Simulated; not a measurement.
# Co2As2Zn, HSE06: a self-consistent calculation at fixed positions

Program: an electronic-structure code (development build), plane waves with its own PAW datasets. The cell is a known structure type with other elements put in, at an estimated volume. It was generated, and needn't be a real material.

## Input

Lengths are in Å, energies in eV and positions fractional. Keys for the starting density, mixing and convergence are left out.

```yaml
crystal:
  lattice:
    - [4.060683, 0.0, 0.0]
    - [-2.030341, 3.516656, 0.0]
    - [0.0, 0.0, 6.510566]
  atoms:
    - { symbol: Co, position: [0.3333, 0.6667, 0.36944], spin: 3.0 }
    - { symbol: Co, position: [0.6667, 0.3333, 0.63056], spin: -3.0 }
    - { symbol: As, position: [0.3333, 0.6667, 0.76793] }
    - { symbol: As, position: [0.6667, 0.3333, 0.23207] }
    - { symbol: Zn, position: [0.0, 0.0, 0.0] }
kpoints:
  mp_grid: { grid: [5, 5, 3], shift: [0, 0, 0] }
magnetization:
  spin_polarized: true
scf:
  occupations: { method: fermi_dirac }
hamiltonian:
  pseudopotentials: { kind: paw }
  xc: hse06
basis:
  ecutwfc: 420
```

## Result

- Free energy: -23281.7429 eV per cell, -4656.3486 eV per atom (its zero depends on the PAW datasets)
- Energy extrapolated to zero smearing: -23281.7231 eV per cell
- Valence electrons: 76
- k-points at the start of the run: 24
- Spin: collinear
- Total spin moment of the cell: about 0.0 μB

Electrons near each atom are the smooth valence density's integral over a sphere (radii in Å: Co 1.39, As 1.40, Zn 1.40). The spheres may overlap, only waves up to 11 Å⁻¹ are summed, and the values aren't ionic charges. The spin moments are the program's own, from other spheres that don't overlap.

| Atom | Electrons | Spin moment, μB |
|---|---|---|
| Co 1 | 16.16 | 2.44 |
| Co 2 | 16.16 | -2.44 |
| As 3 | 14.22 | -0.02 |
| As 4 | 14.22 | 0.02 |
| Zn 5 | 10.87 | 0.00 |

Long-wave Fourier components of the smooth valence density, as its integral over the cell times exp(-iG·r), in electrons:

| h k l | d, Å | Re | Im |
|---|---|---|---|
| 0 0 1 | 6.511 | -7.47 | 0.00 |
| 1 0 0 | 3.517 | -15.4 | 0.00 |
| 0 1 0 | 3.517 | -15.4 | 0.00 |
| 1 -1 0 | 3.517 | -15.5 | 0.00 |
| 0 0 2 | 3.255 | -13.8 | 0.00 |
| 0 1 1 | 3.094 | 14.3 | 0.00 |
| 0 1 -1 | 3.094 | 17.7 | 0.00 |
| 1 0 1 | 3.094 | 17.7 | 0.00 |
| 1 0 -1 | 3.094 | 14.3 | 0.00 |
| 1 -1 1 | 3.094 | 14.4 | 0.00 |
| 1 -1 -1 | 3.094 | 17.7 | 0.00 |
| 1 0 2 | 2.389 | 38.4 | 0.00 |
| 1 0 -2 | 2.389 | -5.87 | 0.00 |
| 0 1 2 | 2.389 | -5.87 | 0.00 |

This state isn't known to be the ground state.
